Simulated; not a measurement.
# Si6Te2, r2SCAN: a self-consistent calculation at fixed positions

Program: an electronic-structure code (development build), plane waves with its own PAW datasets. The cell is a known structure type with other elements put in, at an estimated volume. It was generated, and needn't be a real material.

## Input

Lengths are in Å, energies in eV and positions fractional. Keys for the starting density, mixing and convergence are left out.

```yaml
crystal:
  lattice:
    - [4.713836, 0.0, 0.0]
    - [-2.356918, 4.082305, 0.0]
    - [0.0, 0.0, 7.174217]
  atoms:
    - { symbol: Si, position: [0.818, 0.182, 0.083] }
    - { symbol: Si, position: [0.636, 0.818, 0.583] }
    - { symbol: Si, position: [0.818, 0.636, 0.083] }
    - { symbol: Si, position: [0.182, 0.818, 0.583] }
    - { symbol: Si, position: [0.364, 0.182, 0.083] }
    - { symbol: Si, position: [0.182, 0.364, 0.583] }
    - { symbol: Te, position: [0.3333, 0.6667, 0.25] }
    - { symbol: Te, position: [0.6666, 0.3333, 0.75] }
kpoints:
  mp_grid: { grid: [5, 5, 3], shift: [0.0, 0.0, 0.5] }
magnetization:
  spin_polarized: false
scf:
  occupations: { method: fermi_dirac }
  lower_state_search: "off"
hamiltonian:
  pseudopotentials: { kind: paw }
  xc: r2scan
basis:
  ecutwfc: 500
```

## Result

- Free energy: -17810.9892 eV per cell, -2226.3737 eV per atom (its zero depends on the PAW datasets)
- Energy extrapolated to zero smearing: -17810.9127 eV per cell
- Valence electrons: 56
- k-points at the start of the run: 24
- Spin: not polarised

Electrons near each atom are the smooth valence density's integral over a sphere (radii in Å: Si 1.40, Te 1.40). The spheres may overlap, only waves up to 11 Å⁻¹ are summed, and the values aren't ionic charges.

| Atom | Electrons |
|---|---|
| Si 1 | 4.02 |
| Si 2 | 4.02 |
| Si 3 | 4.02 |
| Si 4 | 4.02 |
| Si 5 | 4.02 |
| Si 6 | 4.02 |
| Te 7 | 14.39 |
| Te 8 | 14.39 |

Long-wave Fourier components of the smooth valence density, as its integral over the cell times exp(-iG·r), in electrons:

| h k l | d, Å | Re | Im |
|---|---|---|---|
| 0 1 0 | 4.082 | -10.9 | 0.00 |
| 1 0 0 | 4.082 | -11.0 | 0.00 |
| 1 -1 0 | 4.082 | -11.0 | 0.00 |
| 0 0 2 | 3.587 | -16.3 | -8.55 |
| 0 1 1 | 3.548 | 16.6 | -3.05 |
| 0 1 -1 | 3.548 | -16.6 | -3.05 |
| 1 0 1 | 3.548 | -16.6 | 3.04 |
| 1 0 -1 | 3.548 | 16.6 | 3.06 |
| 1 -1 1 | 3.548 | 16.6 | -3.04 |
| 1 -1 -1 | 3.548 | -16.6 | -3.06 |
| 0 1 2 | 2.695 | 8.48 | -0.12 |
| 0 1 -2 | 2.695 | 8.48 | 0.12 |
| 1 0 2 | 2.695 | 8.49 | -0.12 |
| 1 0 -2 | 2.695 | 8.49 | 0.12 |

This state isn't known to be the ground state.
